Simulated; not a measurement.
# Sn2Mn2Br8, a composed functional: a self-consistent calculation at fixed positions

Program: an electronic-structure code (development build), plane waves with its own PAW datasets. The cell is a known structure type with other elements put in, then strained and with its atoms displaced. It was generated, and needn't be a real material.

## Input

Lengths are in Å, energies in eV and positions fractional. Keys for the starting density, mixing and convergence are left out.

```yaml
crystal:
  lattice:
    - [6.709544, -0.003111, -0.002123]
    - [-0.003649, 7.888794, -0.004184]
    - [-0.344287, -0.003612, 7.114933]
  atoms:
    - { symbol: Sn, position: [0.937298, 0.13774, 0.303813] }
    - { symbol: Sn, position: [0.046925, 0.838563, 0.769756] }
    - { symbol: Mn, position: [0.515671, 0.674111, 0.256331] }
    - { symbol: Mn, position: [0.488658, 0.35773, 0.739636] }
    - { symbol: Br, position: [0.203833, 0.11276, 0.909163] }
    - { symbol: Br, position: [0.784892, 0.118022, 0.581459] }
    - { symbol: Br, position: [0.836554, 0.879507, 0.060912] }
    - { symbol: Br, position: [0.242603, 0.910794, 0.425366] }
    - { symbol: Br, position: [0.252874, 0.364382, 0.383338] }
    - { symbol: Br, position: [0.73544, 0.408063, 0.110942] }
    - { symbol: Br, position: [0.732699, 0.647761, 0.600261] }
    - { symbol: Br, position: [0.241762, 0.665977, 0.865888] }
kpoints:
  mp_grid: { grid: [3, 3, 3], shift: [0.0, 0.0, 0.0] }
magnetization:
  spin_polarized: false
scf:
  occupations: { method: methfessel_paxton, width: 0.0206 }
  lower_state_search: "off"
hamiltonian:
  pseudopotentials: { kind: paw }
  xc:
    exchange: { pbe: { weight: 1.0, kappa: 0.771, mu: 0.1072 } }
    correlation: lda
basis:
  ecutwfc: 420
```

## Result

- Free energy: -41806.5287 eV per cell, -3483.8774 eV per atom (its zero depends on the PAW datasets)
- Energy extrapolated to zero smearing: -41806.5283 eV per cell
- Valence electrons: 114
- k-points at the start of the run: 14
- Spin: not polarised

Electrons near each atom are the smooth valence density's integral over a sphere (radii in Å: Sn 1.40, Mn 1.40, Br 1.40). The spheres may overlap, only waves up to 11 Å⁻¹ are summed, and the values aren't ionic charges.

| Atom | Electrons |
|---|---|
| Sn 1 | 12.33 |
| Sn 2 | 12.83 |
| Mn 3 | 13.74 |
| Mn 4 | 13.70 |
| Br 5 | 6.10 |
| Br 6 | 6.26 |
| Br 7 | 6.15 |
| Br 8 | 6.07 |
| Br 9 | 6.02 |
| Br 10 | 6.02 |
| Br 11 | 6.03 |
| Br 12 | 6.67 |

Long-wave Fourier components of the smooth valence density, as its integral over the cell times exp(-iG·r), in electrons:

| h k l | d, Å | Re | Im |
|---|---|---|---|
| 0 1 0 | 7.889 | 2.52 | 4.13 |
| 0 0 1 | 7.115 | -4.77 | 1.86 |
| 1 0 0 | 6.702 | 0.92 | 0.71 |
| 0 1 -1 | 5.286 | -1.14 | 6.64 |
| 0 1 1 | 5.281 | -1.43 | 4.42 |
| 1 -1 0 | 5.110 | 27.7 | -1.91 |
| 1 1 0 | 5.105 | 34.0 | -1.47 |
| 1 0 -1 | 5.001 | -7.30 | -2.65 |
| 1 0 1 | 4.764 | 11.3 | -0.02 |
| 1 1 -1 | 4.224 | 30.6 | 0.21 |
| 1 -1 -1 | 4.224 | -35.4 | -7.12 |
| 1 -1 1 | 4.081 | 34.2 | -6.90 |
| 1 1 1 | 4.075 | -31.8 | 5.53 |
| 0 2 0 | 3.944 | -14.3 | 1.05 |

This state isn't known to be the ground state.
